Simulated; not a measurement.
# F6Rb2KCr, r2SCAN: a self-consistent calculation at fixed positions

Program: an electronic-structure code (development build), plane waves with its own PAW datasets. The cell is a slab in vacuum. It was generated, and needn't be a real material.

## Input

Lengths are in Å, energies in eV and positions fractional. Keys for the starting density, mixing and convergence are left out.

```yaml
crystal:
  lattice:
    - [6.333067, 0.0, 0.0]
    - [3.208699, 5.025505, 0.0]
    - [0.0, 0.0, 20.93585908]
  atoms:
    - { symbol: F, position: [0.264055, 0.821495, 0.40600197] }
    - { symbol: F, position: [0.442079, 0.448793, 0.53874539] }
    - { symbol: F, position: [0.982532, 0.473017, 0.5414472] }
    - { symbol: F, position: [0.806925, 0.807997, 0.40759609] }
    - { symbol: F, position: [0.805682, 0.264321, 0.41263102] }
    - { symbol: F, position: [0.451867, 0.997067, 0.55003743] }
    - { symbol: Rb, position: [0.311783, 0.29015, 0.41491379] }
    - { symbol: Rb, position: [0.952403, 0.972426, 0.54017547] }
    - { symbol: K, position: [0.633277, 0.627473, 0.47805584] }
    - { symbol: Cr, position: [0.278327, 0.304036, 0.59399803] }
kpoints:
  mp_grid: { grid: [4, 4, 1], shift: [0.0, 0.5, 0.0] }
magnetization:
  spin_polarized: false
scf:
  occupations: { method: gaussian, width: 0.0288 }
  lower_state_search: "off"
hamiltonian:
  pseudopotentials: { kind: paw }
  xc: r2scan
efield:
  axis: 3
  dipole_correction: true
  amplitude: -0.017
basis:
  ecutwfc: 500
```

## Result

- Free energy: -16339.1716 eV per cell, -1633.9172 eV per atom (its zero depends on the PAW datasets)
- Energy extrapolated to zero smearing: -16339.1650 eV per cell
- Valence electrons: 83
- k-points at the start of the run: 8
- Spin: not polarised

Electrons near each atom are the smooth valence density's integral over a sphere (radii in Å: F 0.96, Rb 1.40, K 1.40, Cr 1.40). The spheres may overlap, only waves up to 11 Å⁻¹ are summed, and the values aren't ionic charges.

| Atom | Electrons |
|---|---|
| F 1 | 6.56 |
| F 2 | 6.70 |
| F 3 | 6.72 |
| F 4 | 6.57 |
| F 5 | 6.56 |
| F 6 | 6.74 |
| Rb 7 | 7.44 |
| Rb 8 | 7.44 |
| K 9 | 8.06 |
| Cr 10 | 13.54 |

Long-wave Fourier components of the smooth valence density, as its integral over the cell times exp(-iG·r), in electrons:

| h k l | d, Å | Re | Im |
|---|---|---|---|
| 0 0 1 | 20.936 | -74.1 | -1.80 |
| 0 0 2 | 10.468 | 50.6 | 1.76 |
| 0 0 3 | 6.979 | -20.7 | 1.27 |
| 1 1 0 | 5.378 | -10.9 | 4.10 |
| 1 0 0 | 5.338 | -5.09 | -8.25 |
| 0 0 4 | 5.234 | -6.32 | -7.09 |
| 1 1 1 | 5.209 | 5.44 | -10.3 |
| 1 1 -1 | 5.209 | 13.0 | 4.62 |
| 1 0 1 | 5.172 | 12.4 | 4.44 |
| 1 0 -1 | 5.172 | -2.79 | 7.85 |
| 0 1 0 | 5.026 | -5.49 | -8.56 |
| 0 1 1 | 4.887 | 12.9 | 4.00 |
| 0 1 -1 | 4.887 | -1.91 | 9.60 |
| 1 1 2 | 4.784 | 1.76 | 11.8 |

This state isn't known to be the ground state.
